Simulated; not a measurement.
# Ba3MgIn2O9, r2SCAN: a self-consistent calculation at fixed positions

Program: an electronic-structure code (development build), plane waves with its own PAW datasets. The cell is a known structure type with other elements put in, then strained and with its atoms displaced. It was generated, and needn't be a real material.

## Input

Lengths are in Å, energies in eV and positions fractional. Keys for the starting density, mixing and convergence are left out.

```yaml
crystal:
  lattice:
    - [6.02689, 0.078554, -0.034445]
    - [-2.94541, 5.288899, 0.022312]
    - [-0.042319, 0.00722, 7.45479]
  atoms:
    - { symbol: Ba, position: [0.371165, 0.69073, 0.642315] }
    - { symbol: Ba, position: [0.661875, 0.346437, 0.335481] }
    - { symbol: Ba, position: [0.046182, 0.082688, 0.97816] }
    - { symbol: Mg, position: [0.053501, 0.001401, 0.502307] }
    - { symbol: In, position: [0.36945, 0.683766, 0.180819] }
    - { symbol: In, position: [0.709135, 0.392944, 0.822485] }
    - { symbol: O, position: [0.508442, 0.043906, 0.985885] }
    - { symbol: O, position: [0.988073, 0.526824, 0.995694] }
    - { symbol: O, position: [0.523112, 0.470921, 8.7e-05] }
    - { symbol: O, position: [0.185193, 0.322762, 0.333497] }
    - { symbol: O, position: [0.712979, 0.897949, 0.354879] }
    - { symbol: O, position: [0.137281, 0.787884, 0.306584] }
    - { symbol: O, position: [0.368478, 0.15903, 0.688731] }
    - { symbol: O, position: [0.876063, 0.678491, 0.71897] }
    - { symbol: O, position: [0.842899, 0.141642, 0.653896] }
kpoints:
  mp_grid: { grid: [4, 4, 3], shift: [0.0, 0.0, 0.0] }
magnetization:
  spin_polarized: false
scf:
  occupations: { method: fermi_dirac }
  lower_state_search: "off"
hamiltonian:
  pseudopotentials: { kind: paw }
  xc: r2scan
basis:
  ecutwfc: 500
```

## Result

- Free energy: -36162.3253 eV per cell, -2410.8217 eV per atom (its zero depends on the PAW datasets)
- Energy extrapolated to zero smearing: -36162.0535 eV per cell
- Valence electrons: 120
- k-points at the start of the run: 26
- Spin: not polarised

Electrons near each atom are the smooth valence density's integral over a sphere (radii in Å: Ba 1.40, Mg 1.40, In 1.40, O 0.95). The spheres may overlap, only waves up to 11 Å⁻¹ are summed, and the values aren't ionic charges.

| Atom | Electrons |
|---|---|
| Ba 1 | 7.31 |
| Ba 2 | 7.32 |
| Ba 3 | 7.34 |
| Mg 4 | 9.22 |
| In 5 | 11.44 |
| In 6 | 12.69 |
| O 7 | 5.47 |
| O 8 | 5.57 |
| O 9 | 5.64 |
| O 10 | 5.56 |
| O 11 | 5.53 |
| O 12 | 5.60 |
| O 13 | 5.59 |
| O 14 | 5.79 |
| O 15 | 5.50 |

Long-wave Fourier components of the smooth valence density, as its integral over the cell times exp(-iG·r), in electrons:

| h k l | d, Å | Re | Im |
|---|---|---|---|
| 0 0 1 | 7.454 | 1.91 | 1.92 |
| 0 1 0 | 5.327 | -2.38 | -1.53 |
| 1 0 0 | 5.303 | -1.00 | 0.60 |
| 1 -1 0 | 5.187 | -0.56 | -6.18 |
| 1 0 -1 | 4.340 | 4.83 | 0.22 |
| 0 1 1 | 4.338 | -3.28 | -2.56 |
| 0 1 -1 | 4.330 | -26.8 | -2.08 |
| 1 0 1 | 4.303 | -24.7 | 5.06 |
| 1 -1 -1 | 4.280 | -26.2 | -4.66 |
| 1 -1 1 | 4.236 | 6.25 | -4.41 |
| 0 0 2 | 3.727 | -4.78 | 4.46 |
| 1 1 0 | 3.095 | 16.9 | -3.54 |
| 1 0 -2 | 3.062 | 17.9 | -6.68 |
| 0 1 2 | 3.057 | 19.5 | -8.65 |

This state isn't known to be the ground state.
